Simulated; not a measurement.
# F8Br2Na2, r2SCAN: a self-consistent calculation at fixed positions

Program: an electronic-structure code (development build), plane waves with its own PAW datasets. The cell is a known structure type with other elements put in, then strained and with its atoms displaced. It was generated, and needn't be a real material.

## Input

Lengths are in Å, energies in eV and positions fractional. Keys for the starting density, mixing and convergence are left out.

```yaml
crystal:
  lattice:
    - [0.058714, 5.899246, -0.001697]
    - [5.957913, 0.058714, -0.024408]
    - [3.031576, 2.980598, -5.688535]
  atoms:
    - { symbol: F, position: [0.806574, 0.301834, 0.743962] }
    - { symbol: F, position: [0.291226, 0.452772, 0.752734] }
    - { symbol: F, position: [0.462373, 0.962613, 0.732654] }
    - { symbol: F, position: [0.941602, 0.795215, 0.752075] }
    - { symbol: F, position: [0.70898, 0.520299, 0.241589] }
    - { symbol: F, position: [0.197624, 0.707599, 0.254984] }
    - { symbol: F, position: [0.039018, 0.194576, 0.255895] }
    - { symbol: F, position: [0.549991, 0.039379, 0.265228] }
    - { symbol: Br, position: [0.49168, 0.002802, 0.994962] }
    - { symbol: Br, position: [0.015175, 0.492565, 0.001924] }
    - { symbol: Na, position: [0.243706, 0.245936, 0.506299] }
    - { symbol: Na, position: [0.733966, 0.725093, 0.508401] }
kpoints:
  mp_grid: { grid: [4, 4, 3], shift: [0.0, 0.5, 0.0] }
magnetization:
  spin_polarized: false
scf:
  occupations: { method: methfessel_paxton, width: 0.0271 }
  lower_state_search: "off"
hamiltonian:
  pseudopotentials: { kind: paw }
  xc: r2scan
basis:
  ecutwfc: 500
```

## Result

- Free energy: -15036.5290 eV per cell, -1253.0441 eV per atom (its zero depends on the PAW datasets)
- Energy extrapolated to zero smearing: -15036.5290 eV per cell
- Valence electrons: 88
- k-points at the start of the run: 24
- Spin: not polarised

Electrons near each atom are the smooth valence density's integral over a sphere (radii in Å: F 0.96, Br 1.40, Na 1.40). The spheres may overlap, only waves up to 11 Å⁻¹ are summed, and the values aren't ionic charges.

| Atom | Electrons |
|---|---|
| F 1 | 6.62 |
| F 2 | 6.68 |
| F 3 | 6.61 |
| F 4 | 6.62 |
| F 5 | 6.66 |
| F 6 | 6.62 |
| F 7 | 6.65 |
| F 8 | 6.59 |
| Br 9 | 5.79 |
| Br 10 | 6.17 |
| Na 11 | 8.13 |
| Na 12 | 8.14 |

Long-wave Fourier components of the smooth valence density, as its integral over the cell times exp(-iG·r), in electrons:

| h k l | d, Å | Re | Im |
|---|---|---|---|
| 0 0 1 | 5.675 | -7.18 | 0.85 |
| 0 1 1 | 5.293 | -1.10 | -0.28 |
| 0 1 0 | 5.257 | -0.78 | -1.30 |
| 1 0 1 | 5.235 | 1.16 | -0.74 |
| 1 0 0 | 5.233 | 0.45 | 0.54 |
| 1 1 1 | 4.233 | -3.89 | -0.97 |
| 1 -1 0 | 4.150 | -5.04 | -0.13 |
| 1 1 2 | 3.403 | -22.2 | -1.19 |
| 1 1 0 | 3.383 | -19.9 | -2.07 |
| 1 -1 -1 | 3.359 | -17.2 | -1.68 |
| 1 -1 1 | 3.342 | -19.1 | 1.83 |
| 0 1 2 | 3.206 | -0.53 | 1.33 |
| 1 0 2 | 3.185 | -0.31 | -0.91 |
| 1 0 -1 | 3.184 | 1.31 | 0.10 |

This state isn't known to be the ground state.
